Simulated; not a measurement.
# PbRe2, r2SCAN: a self-consistent calculation at fixed positions

Program: an electronic-structure code (development build), plane waves with its own PAW datasets. The cell is a known structure type with other elements put in, at an estimated volume. It was generated, and needn't be a real material.

## Input

Lengths are in Å, energies in eV and positions fractional. Keys for the starting density, mixing and convergence are left out.

```yaml
crystal:
  lattice:
    - [0.0, 3.34871563, 3.34871563]
    - [3.34871563, 0.0, 3.34871563]
    - [3.34871563, 3.34871563, 0.0]
  atoms:
    - { symbol: Pb, position: [0.0, 0.0, 0.0] }
    - { symbol: Re, position: [0.25, 0.25, 0.25] }
    - { symbol: Re, position: [0.75, 0.75, 0.75] }
kpoints:
  mp_grid: { grid: [5, 5, 5], shift: [0.0, 0.0, 0.0] }
magnetization:
  spin_polarized: false
scf:
  occupations: { method: gaussian, width: 0.194 }
  lower_state_search: "off"
hamiltonian:
  pseudopotentials: { kind: paw }
  xc: r2scan
basis:
  ecutwfc: 500
```

## Result

- Free energy: -33674.7484 eV per cell, -11224.9161 eV per atom (its zero depends on the PAW datasets)
- Energy extrapolated to zero smearing: -33674.6800 eV per cell
- Valence electrons: 44
- k-points at the start of the run: 10
- Spin: not polarised

Electrons near each atom are the smooth valence density's integral over a sphere (radii in Å: Pb 1.40, Re 1.40). The spheres may overlap, only waves up to 11 Å⁻¹ are summed, and the values aren't ionic charges.

| Atom | Electrons |
|---|---|
| Pb 1 | 12.24 |
| Re 2 | 13.17 |
| Re 3 | 13.17 |

Long-wave Fourier components of the smooth valence density, as its integral over the cell times exp(-iG·r), in electrons:

| h k l | d, Å | Re | Im |
|---|---|---|---|
| 0 0 1 | 3.867 | 9.29 | 0.00 |
| 0 1 0 | 3.867 | 9.29 | 0.00 |
| 1 0 0 | 3.867 | 9.29 | 0.00 |
| 1 1 1 | 3.867 | 9.29 | 0.00 |
| 0 1 1 | 3.349 | -9.82 | 0.00 |
| 1 0 1 | 3.349 | -9.82 | 0.00 |
| 1 1 0 | 3.349 | -9.82 | 0.00 |
| 1 2 1 | 2.368 | 17.7 | 0.00 |
| 2 1 1 | 2.368 | 17.7 | 0.00 |
| 0 1 -1 | 2.368 | 17.7 | 0.00 |
| 1 0 -1 | 2.368 | 17.7 | 0.00 |
| 1 1 2 | 2.368 | 17.7 | 0.00 |
| 1 -1 0 | 2.368 | 17.7 | 0.00 |
| 0 1 2 | 2.019 | 4.25 | 0.00 |

This state isn't known to be the ground state.
